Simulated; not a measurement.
# Si6Mo10, a composed functional: a self-consistent calculation at fixed positions

Program: an electronic-structure code (development build), plane waves with its own PAW datasets. The cell is a known structure type with other elements put in, then strained and with its atoms displaced. It was generated, and needn't be a real material.

## Input

Lengths are in Å, energies in eV and positions fractional. Keys for the starting density, mixing and convergence are left out.

```yaml
crystal:
  lattice:
    - [-0.04299, 6.36254, -0.028946]
    - [6.361085, -0.04299, 0.015001]
    - [3.145481, 3.185954, -5.817744]
  atoms:
    - { symbol: Si, position: [0.253505, 0.265547, 0.476934] }
    - { symbol: Si, position: [0.742335, 0.749929, 0.522155] }
    - { symbol: Mo, position: [0.815011, 0.296422, 0.685929] }
    - { symbol: Mo, position: [0.308843, 0.512038, 0.667221] }
    - { symbol: Mo, position: [0.493137, 0.951146, 0.711501] }
    - { symbol: Mo, position: [0.976221, 0.871856, 0.683006] }
    - { symbol: Mo, position: [0.712494, 0.524665, 0.279916] }
    - { symbol: Mo, position: [0.219558, 0.703409, 0.260675] }
    - { symbol: Mo, position: [0.026245, 0.146865, 0.29256] }
    - { symbol: Mo, position: [0.521626, 0.012434, 0.297587] }
    - { symbol: Mo, position: [0.948337, 0.032882, 0.979223] }
    - { symbol: Mo, position: [0.457938, 0.495758, 0.002611] }
    - { symbol: Si, position: [0.872073, 0.420981, 0.996499] }
    - { symbol: Si, position: [0.336234, 0.103975, 0.03225] }
    - { symbol: Si, position: [0.162894, 0.622167, 0.97915] }
    - { symbol: Si, position: [0.58329, 0.869917, 0.028141] }
kpoints:
  mp_grid: { grid: [3, 3, 3], shift: [0.5, 0.0, 0.0] }
magnetization:
  spin_polarized: false
scf:
  occupations: { method: fermi_dirac, width: 0.0173 }
  lower_state_search: "off"
hamiltonian:
  pseudopotentials: { kind: paw }
  xc: { exchange: r2scan, correlation: pbe }
basis:
  ecutwfc: 500
```

## Result

- Free energy: -53501.3258 eV per cell, -3343.8329 eV per atom (its zero depends on the PAW datasets)
- Energy extrapolated to zero smearing: -53501.3197 eV per cell
- Valence electrons: 164
- k-points at the start of the run: 14
- Spin: not polarised

Electrons near each atom are the smooth valence density's integral over a sphere (radii in Å: Si 1.40, Mo 1.40). The spheres may overlap, only waves up to 11 Å⁻¹ are summed, and the values aren't ionic charges.

| Atom | Electrons |
|---|---|
| Si 1 | 3.85 |
| Si 2 | 3.90 |
| Mo 3 | 12.65 |
| Mo 4 | 12.66 |
| Mo 5 | 12.92 |
| Mo 6 | 12.86 |
| Mo 7 | 12.75 |
| Mo 8 | 13.20 |
| Mo 9 | 13.05 |
| Mo 10 | 12.80 |
| Mo 11 | 12.95 |
| Mo 12 | 13.21 |
| Si 13 | 4.25 |
| Si 14 | 4.63 |
| Si 15 | 4.81 |
| Si 16 | 5.04 |

Long-wave Fourier components of the smooth valence density, as its integral over the cell times exp(-iG·r), in electrons:

| h k l | d, Å | Re | Im |
|---|---|---|---|
| 0 0 1 | 5.811 | 1.55 | -2.07 |
| 1 0 1 | 5.602 | -4.93 | 1.35 |
| 0 1 0 | 5.590 | 7.14 | 2.73 |
| 0 1 1 | 5.569 | -1.49 | 1.95 |
| 1 0 0 | 5.559 | -1.15 | -0.16 |
| 1 -1 0 | 4.529 | 0.60 | 15.0 |
| 1 1 1 | 4.468 | -3.27 | 5.70 |
| 1 -1 1 | 3.589 | 4.83 | 3.77 |
| 1 -1 -1 | 3.555 | 19.4 | 2.49 |
| 1 1 2 | 3.547 | 15.2 | 3.59 |
| 1 1 0 | 3.537 | 22.9 | -1.59 |
| 1 0 2 | 3.322 | -1.81 | -0.99 |
| 0 1 -1 | 3.315 | -2.54 | -2.51 |
| 0 1 2 | 3.302 | -3.44 | 0.70 |

This state isn't known to be the ground state.
